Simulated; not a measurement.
# Y2Zn4, BLYP: a self-consistent calculation at fixed positions

Program: an electronic-structure code (development build), plane waves with its own PAW datasets. The cell is a known structure type with other elements put in, then strained and with its atoms displaced. It was generated, and needn't be a real material.

## Input

Lengths are in Å, energies in eV and positions fractional. Keys for the starting density, mixing and convergence are left out.

```yaml
crystal:
  lattice:
    - [-0.049752, 4.167836, 4.257569]
    - [4.228586, -0.048972, 4.25679]
    - [4.184369, 4.122839, -0.004755]
  atoms:
    - { symbol: "Y", position: [0.005274, 0.01272, 0.983305] }
    - { symbol: "Y", position: [0.238283, 0.232926, 0.221418] }
    - { symbol: Zn, position: [0.646787, 0.632094, 0.601329] }
    - { symbol: Zn, position: [0.125047, 0.652602, 0.617685] }
    - { symbol: Zn, position: [0.635882, 0.638864, 0.111063] }
    - { symbol: Zn, position: [0.623865, 0.118448, 0.64229] }
kpoints:
  mp_grid: { grid: [4, 4, 4], shift: [0.0, 0.0, 0.0] }
magnetization:
  spin_polarized: false
scf:
  occupations: { method: tetrahedron }
  lower_state_search: "off"
hamiltonian:
  pseudopotentials: { kind: paw }
  xc: blyp
basis:
  ecutwfc: 420
```

## Result

- Free energy: -21037.1891 eV per cell, -3506.1982 eV per atom (its zero depends on the PAW datasets)
- Valence electrons: 70
- k-points at the start of the run: 36
- Spin: not polarised

Electrons near each atom are the smooth valence density's integral over a sphere (radii in Å: Y 1.40, Zn 1.40). The spheres may overlap, only waves up to 11 Å⁻¹ are summed, and the values aren't ionic charges.

| Atom | Electrons |
|---|---|
| Y 1 | 8.72 |
| Y 2 | 8.76 |
| Zn 3 | 11.03 |
| Zn 4 | 11.05 |
| Zn 5 | 11.04 |
| Zn 6 | 11.06 |

Long-wave Fourier components of the smooth valence density, as its integral over the cell times exp(-iG·r), in electrons:

| h k l | d, Å | Re | Im |
|---|---|---|---|
| 1 0 0 | 4.910 | -4.62 | 7.86 |
| 0 1 0 | 4.908 | -3.23 | 8.53 |
| 0 0 1 | 4.839 | -5.27 | 7.61 |
| 1 1 1 | 4.832 | -11.1 | -5.64 |
| 1 1 0 | 4.260 | -2.02 | -2.02 |
| 0 1 1 | 4.231 | 0.75 | -1.78 |
| 1 0 1 | 4.169 | -1.31 | -1.25 |
| 1 0 -1 | 3.004 | 9.92 | -0.95 |
| 1 -1 0 | 3.003 | 10.4 | -1.76 |
| 1 2 1 | 3.000 | 9.20 | -1.09 |
| 0 1 -1 | 2.981 | 9.96 | -4.57 |
| 2 1 1 | 2.978 | 9.76 | 2.91 |
| 1 1 2 | 2.937 | 9.13 | -0.14 |
| 2 1 0 | 2.567 | 17.8 | 9.81 |

This state isn't known to be the ground state.
